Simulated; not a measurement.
# CaSi2, r2SCAN: a self-consistent calculation at fixed positions

Program: an electronic-structure code (development build), plane waves with its own PAW datasets. The cell is a known structure type with other elements put in, at an estimated volume. It was generated, and needn't be a real material.

## Input

Lengths are in Å, energies in eV and positions fractional. Keys for the starting density, mixing and convergence are left out.

```yaml
crystal:
  lattice:
    - [4.109222, 0.0, 0.0]
    - [-2.054611, 3.558692, 0.0]
    - [0.0, 0.0, 4.109222]
  atoms:
    - { symbol: Ca, position: [0.0, 0.0, 0.0] }
    - { symbol: Si, position: [0.3333, 0.6667, 0.5] }
    - { symbol: Si, position: [0.6666, 0.3333, 0.5] }
kpoints:
  mp_grid: { grid: [5, 5, 5], shift: [0.0, 0.0, 0.0] }
magnetization:
  spin_polarized: false
scf:
  occupations: { method: fermi_dirac }
  lower_state_search: "off"
hamiltonian:
  pseudopotentials: { kind: paw }
  xc: r2scan
basis:
  ecutwfc: 500
```

## Result

- Free energy: -3100.8788 eV per cell, -1033.6263 eV per atom (its zero depends on the PAW datasets)
- Energy extrapolated to zero smearing: -3100.8530 eV per cell
- Valence electrons: 18
- k-points at the start of the run: 27
- Spin: not polarised

Electrons near each atom are the smooth valence density's integral over a sphere (radii in Å: Ca 1.40, Si 1.40). The spheres may overlap, only waves up to 11 Å⁻¹ are summed, and the values aren't ionic charges.

| Atom | Electrons |
|---|---|
| Ca 1 | 8.50 |
| Si 2 | 3.50 |
| Si 3 | 3.50 |

Long-wave Fourier components of the smooth valence density, as the integral over the cell of the density times exp(-iG·r), in electrons:

| h k l | d, Å | Re | Im |
|---|---|---|---|
| 0 0 1 | 4.109 | 2.96 | 0.00 |
| 0 1 0 | 3.559 | 4.73 | 0.00 |
| 1 0 0 | 3.559 | 4.73 | 0.00 |
| 1 -1 0 | 3.559 | 4.73 | 0.00 |
| 0 1 1 | 2.690 | 5.79 | 0.00 |
| 0 1 -1 | 2.690 | 5.79 | 0.00 |
| 1 0 1 | 2.690 | 5.79 | 0.00 |
| 1 0 -1 | 2.690 | 5.79 | 0.00 |
| 1 -1 1 | 2.690 | 5.79 | 0.00 |
| 1 -1 -1 | 2.690 | 5.79 | 0.00 |
| 1 1 0 | 2.055 | 3.82 | 0.00 |
| 1 -2 0 | 2.055 | 3.82 | 0.00 |
| 0 0 2 | 2.055 | 3.78 | 0.00 |
| 2 -1 0 | 2.055 | 3.82 | 0.00 |

This state isn't known to be the ground state.
